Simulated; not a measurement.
# Mo2Ce2Co2, PBE: a self-consistent calculation at fixed positions

Program: an electronic-structure code (development build), plane waves with its own PAW datasets. The cell is a known structure type with other elements put in, then strained and with its atoms displaced. It was generated, and needn't be a real material.

## Input

Lengths are in Å, energies in eV and positions fractional. Keys for the starting density, mixing and convergence are left out.

```yaml
crystal:
  lattice:
    - [5.316585, -0.047637, 0.03893]
    - [-0.0459, 4.988307, 0.098558]
    - [0.06566, 0.17252, 8.794027]
  atoms:
    - { symbol: Mo, position: [0.99756, 0.001613, 0.556598] }
    - { symbol: Mo, position: [0.516875, 0.492492, 0.447755] }
    - { symbol: Ce, position: [0.98512, 0.008145, 0.018232] }
    - { symbol: Ce, position: [0.492912, 0.494785, 0.990955] }
    - { symbol: Co, position: [0.984938, 0.47506, 0.274576] }
    - { symbol: Co, position: [0.500489, 0.004306, 0.719289] }
kpoints:
  mp_grid: { grid: [4, 4, 2], shift: [0.0, 0.0, 0.0] }
magnetization:
  spin_polarized: false
scf:
  occupations: { method: fermi_dirac }
  lower_state_search: "off"
hamiltonian:
  pseudopotentials: { kind: paw }
  xc: pbe
basis:
  ecutwfc: 420
```

## Result

- Free energy: -33299.9571 eV per cell, -5549.9929 eV per atom (its zero depends on the PAW datasets)
- Energy extrapolated to zero smearing: -33299.4046 eV per cell
- Valence electrons: 86
- k-points at the start of the run: 20
- Spin: not polarised

Electrons near each atom are the smooth valence density's integral over a sphere (radii in Å: Mo 1.40, Ce 1.40, Co 1.39). The spheres may overlap, only waves up to 11 Å⁻¹ are summed, and the values aren't ionic charges.

| Atom | Electrons |
|---|---|
| Mo 1 | 11.93 |
| Mo 2 | 11.93 |
| Ce 3 | 9.23 |
| Ce 4 | 9.22 |
| Co 5 | 15.99 |
| Co 6 | 15.97 |

Long-wave Fourier components of the smooth valence density, as its integral over the cell times exp(-iG·r), in electrons:

| h k l | d, Å | Re | Im |
|---|---|---|---|
| 0 0 1 | 8.788 | -9.15 | -0.38 |
| 1 0 0 | 5.316 | -0.03 | 3.31 |
| 0 1 0 | 4.985 | 0.19 | -4.11 |
| 1 0 1 | 4.579 | 2.30 | -24.4 |
| 1 0 -1 | 4.518 | -1.18 | 22.1 |
| 0 1 1 | 4.411 | -2.57 | 34.7 |
| 0 0 2 | 4.394 | 2.65 | -2.35 |
| 0 1 -1 | 4.264 | 1.47 | -33.6 |
| 1 -1 0 | 3.670 | 2.47 | 0.28 |
| 1 1 0 | 3.603 | 2.65 | -2.80 |
| 1 0 2 | 3.413 | -1.37 | -3.94 |
| 1 -1 -1 | 3.409 | -1.27 | 1.81 |
| 1 1 1 | 3.380 | -4.59 | 1.10 |
| 1 -1 1 | 3.365 | 0.08 | 1.82 |

This state isn't known to be the ground state.
